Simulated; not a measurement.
# Pd4Gd4, r2SCAN: a self-consistent calculation at fixed positions

Program: an electronic-structure code (development build), plane waves with its own PAW datasets. The cell is a known structure type with other elements put in, at an estimated volume. It was generated, and needn't be a real material.

## Input

Lengths are in Å, energies in eV and positions fractional. Keys for the starting density, mixing and convergence are left out.

```yaml
crystal:
  lattice:
    - [7.051824, 0.0, 0.0]
    - [0.0, 4.388195, 0.0]
    - [0.0, 0.0, 5.486721]
  atoms:
    - { symbol: Pd, position: [0.04, 0.25, 0.653] }
    - { symbol: Pd, position: [0.46, 0.75, 0.153] }
    - { symbol: Pd, position: [0.54, 0.25, 0.847] }
    - { symbol: Pd, position: [0.96, 0.75, 0.347] }
    - { symbol: Gd, position: [0.185, 0.25, 0.144] }
    - { symbol: Gd, position: [0.315, 0.75, 0.644] }
    - { symbol: Gd, position: [0.685, 0.25, 0.356] }
    - { symbol: Gd, position: [0.815, 0.75, 0.856] }
kpoints:
  mp_grid: { grid: [3, 4, 4], shift: [0.0, 0.0, 0.0] }
magnetization:
  spin_polarized: false
scf:
  occupations: { method: fermi_dirac }
  lower_state_search: standard
hamiltonian:
  pseudopotentials: { kind: paw }
  xc: r2scan
basis:
  ecutwfc: 500
```

## Result

- Free energy: -65302.2768 eV per cell, -8162.7846 eV per atom (its zero depends on the PAW datasets)
- Energy extrapolated to zero smearing: -65301.9982 eV per cell
- Valence electrons: 144
- k-points at the start of the run: 26 (the crystal's symmetry wasn't imposed)
- Spin: not polarised

Electrons near each atom are the smooth valence density's integral over a sphere (radii in Å: Pd 1.40, Gd 1.40). The spheres may overlap, only waves up to 11 Å⁻¹ are summed, and the values aren't ionic charges.

| Atom | Electrons |
|---|---|
| Pd 1 | 17.49 |
| Pd 2 | 17.49 |
| Pd 3 | 17.49 |
| Pd 4 | 17.49 |
| Gd 5 | 15.95 |
| Gd 6 | 15.95 |
| Gd 7 | 15.95 |
| Gd 8 | 15.95 |

Long-wave Fourier components of the smooth valence density, as the integral over the cell of the density times exp(-iG·r), in electrons:

| h k l | d, Å | Re | Im |
|---|---|---|---|
| 1 0 1 | 4.330 | -19.0 | 0.00 |
| 1 0 -1 | 4.330 | -19.0 | 0.00 |
| 2 0 0 | 3.526 | 13.3 | 0.00 |
| 0 1 1 | 3.427 | 5.57 | 0.00 |
| 0 1 -1 | 3.427 | -5.57 | 0.00 |
| 1 1 1 | 3.082 | -17.7 | 0.00 |
| 1 1 -1 | 3.082 | -17.7 | 0.00 |
| 1 -1 1 | 3.082 | 17.7 | 0.00 |
| 1 -1 -1 | 3.082 | 17.7 | 0.00 |
| 2 0 1 | 2.966 | -5.63 | 0.00 |
| 2 0 -1 | 2.966 | 5.63 | 0.00 |
| 2 1 0 | 2.749 | -49.4 | 0.00 |
| 2 -1 0 | 2.749 | 49.4 | 0.00 |
| 0 0 2 | 2.743 | -24.3 | 0.00 |

This state isn't known to be the ground state. Spin polarisation was switched off, and a magnetic state may lie much lower.
